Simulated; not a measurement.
# Ir10P5, PBEsol: a self-consistent calculation at fixed positions

Program: an electronic-structure code (development build), plane waves with its own PAW datasets. The cell is a slab in vacuum. It was generated, and needn't be a real material.

## Input

Lengths are in Å, energies in eV and positions fractional. Keys for the starting density, mixing and convergence are left out.

```yaml
crystal:
  lattice:
    - [3.820558, 0.0, 0.0]
    - [1.982439, 3.195493, 0.0]
    - [0.0, 0.0, 23.870685]
  atoms:
    - { symbol: Ir, position: [0.310786, 0.264735, 0.016877] }
    - { symbol: Ir, position: [0.657725, 0.57701, 0.152953] }
    - { symbol: Ir, position: [0.997332, 0.879356, 0.275349] }
    - { symbol: Ir, position: [0.384546, 0.124395, 0.408688] }
    - { symbol: Ir, position: [0.661503, 0.436774, 0.537074] }
    - { symbol: Ir, position: [0.018795, 0.940912, 0.081596] }
    - { symbol: Ir, position: [0.330969, 0.188569, 0.205161] }
    - { symbol: Ir, position: [0.606746, 0.559814, 0.346338] }
    - { symbol: Ir, position: [0.054619, 0.760234, 0.475077] }
    - { symbol: Ir, position: [0.406581, 0.038336, 0.60637] }
    - { symbol: P, position: [0.314839, 0.236279, 0.117531] }
    - { symbol: P, position: [0.651608, 0.501077, 0.25316] }
    - { symbol: P, position: [0.971317, 0.82211, 0.377926] }
    - { symbol: P, position: [0.393925, 0.044799, 0.511639] }
    - { symbol: P, position: [0.707474, 0.35943, 0.640113] }
kpoints:
  mp_grid: { grid: [6, 6, 1], shift: [0.5, 0.5, 0.0] }
magnetization:
  spin_polarized: false
scf:
  occupations: { method: fermi_dirac }
  lower_state_search: "off"
hamiltonian:
  pseudopotentials: { kind: paw }
  xc: pbesol
basis:
  ecutwfc: 420
```

## Result

- Free energy: -121684.9204 eV per cell, -8112.3280 eV per atom (its zero depends on the PAW datasets)
- Energy extrapolated to zero smearing: -121684.7942 eV per cell
- Valence electrons: 195
- k-points at the start of the run: 18
- Spin: not polarised

Electrons near each atom are the smooth valence density's integral over a sphere (radii in Å: Ir 1.40, P 1.39). The spheres may overlap, only waves up to 11 Å⁻¹ are summed, and the values aren't ionic charges.

| Atom | Electrons |
|---|---|
| Ir 1 | 15.79 |
| Ir 2 | 16.88 |
| Ir 3 | 16.83 |
| Ir 4 | 16.95 |
| Ir 5 | 16.92 |
| Ir 6 | 16.45 |
| Ir 7 | 16.94 |
| Ir 8 | 16.94 |
| Ir 9 | 16.78 |
| Ir 10 | 16.48 |
| P 11 | 6.75 |
| P 12 | 6.64 |
| P 13 | 6.76 |
| P 14 | 6.78 |
| P 15 | 5.02 |

Long-wave Fourier components of the smooth valence density, as its integral over the cell times exp(-iG·r), in electrons:

| h k l | d, Å | Re | Im |
|---|---|---|---|
| 0 0 1 | 23.871 | -34.9 | -75.4 |
| 0 0 2 | 11.935 | 24.1 | -29.5 |
| 0 0 3 | 7.957 | -5.95 | -1.76 |
| 0 0 4 | 5.968 | -3.35 | -14.0 |
| 0 0 5 | 4.774 | 12.5 | -3.96 |
| 0 0 6 | 3.978 | 3.46 | -5.24 |
| 0 0 7 | 3.410 | -3.06 | -6.86 |
| 1 1 0 | 3.312 | -3.84 | -3.68 |
| 1 1 1 | 3.280 | -3.58 | -0.23 |
| 1 1 -1 | 3.280 | -4.50 | 9.32 |
| 1 0 0 | 3.247 | -16.7 | -11.4 |
| 1 0 1 | 3.217 | 11.5 | -11.3 |
| 1 0 -1 | 3.217 | 14.0 | -5.65 |
| 0 1 0 | 3.196 | 9.85 | -6.01 |

This state isn't known to be the ground state.
